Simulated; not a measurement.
# LiRhF6, PBE: a self-consistent calculation at fixed positions

Program: an electronic-structure code (development build), plane waves with its own PAW datasets. The cell is a known structure type with other elements put in, at an estimated volume. It was generated, and needn't be a real material.

## Input

Lengths are in Å, energies in eV and positions fractional. Keys for the starting density, mixing and convergence are left out.

```yaml
crystal:
  lattice:
    - [2.557037, 4.428918, 0.0]
    - [-2.557037, 4.428918, 0.0]
    - [-2.557037, 1.476303, 4.589196]
  atoms:
    - { symbol: Li, position: [0.5, 0.0, 0.5] }
    - { symbol: Rh, position: [0.0, 0.0, 0.0] }
    - { symbol: F, position: [0.238, 0.1248, 0.7609] }
    - { symbol: F, position: [0.6372, 0.4771, 0.7609] }
    - { symbol: F, position: [0.8857, 0.8763, 0.7609] }
    - { symbol: F, position: [0.762, 0.8752, 0.2391] }
    - { symbol: F, position: [0.3628, 0.5229, 0.2391] }
    - { symbol: F, position: [0.1143, 0.1237, 0.2391] }
kpoints:
  mp_grid: { grid: [4, 5, 4], shift: [0.5, 0.0, 0.5] }
magnetization:
  spin_polarized: false
scf:
  occupations: { method: fermi_dirac, width: 0.0196 }
  lower_state_search: "off"
hamiltonian:
  pseudopotentials: { kind: paw }
  xc: pbe
basis:
  ecutwfc: 420
```

## Result

- Free energy: -11455.5532 eV per cell, -1431.9441 eV per atom (its zero depends on the PAW datasets)
- Energy extrapolated to zero smearing: -11455.5416 eV per cell
- Valence electrons: 62
- k-points at the start of the run: 40
- Spin: not polarised

Electrons near each atom are the smooth valence density's integral over a sphere (radii in Å: Li 1.40, Rh 1.40, F 0.96). The spheres may overlap, only waves up to 11 Å⁻¹ are summed, and the values aren't ionic charges.

| Atom | Electrons |
|---|---|
| Li 1 | 3.15 |
| Rh 2 | 17.10 |
| F 3 | 6.66 |
| F 4 | 6.66 |
| F 5 | 6.66 |
| F 6 | 6.66 |
| F 7 | 6.66 |
| F 8 | 6.66 |

Long-wave Fourier components of the smooth valence density, as its integral over the cell times exp(-iG·r), in electrons:

| h k l | d, Å | Re | Im |
|---|---|---|---|
| 0 0 1 | 4.589 | 13.6 | 0.00 |
| 1 0 0 | 4.216 | 12.8 | 0.00 |
| 1 1 0 | 4.216 | 12.8 | 0.00 |
| 0 1 1 | 4.216 | 12.8 | 0.00 |
| 1 0 -1 | 3.725 | 19.0 | 0.00 |
| 0 1 0 | 3.725 | 19.0 | 0.00 |
| 1 1 1 | 3.725 | 19.0 | 0.00 |
| 0 1 2 | 2.718 | 7.04 | 0.00 |
| 1 0 1 | 2.718 | 7.04 | 0.00 |
| 1 1 -1 | 2.718 | 7.04 | 0.00 |
| 1 2 1 | 2.557 | -3.02 | 0.00 |
| 1 -1 -1 | 2.557 | -3.02 | 0.00 |
| 2 1 0 | 2.557 | -3.02 | 0.00 |
| 0 1 -1 | 2.338 | 5.44 | 0.00 |

This state isn't known to be the ground state.
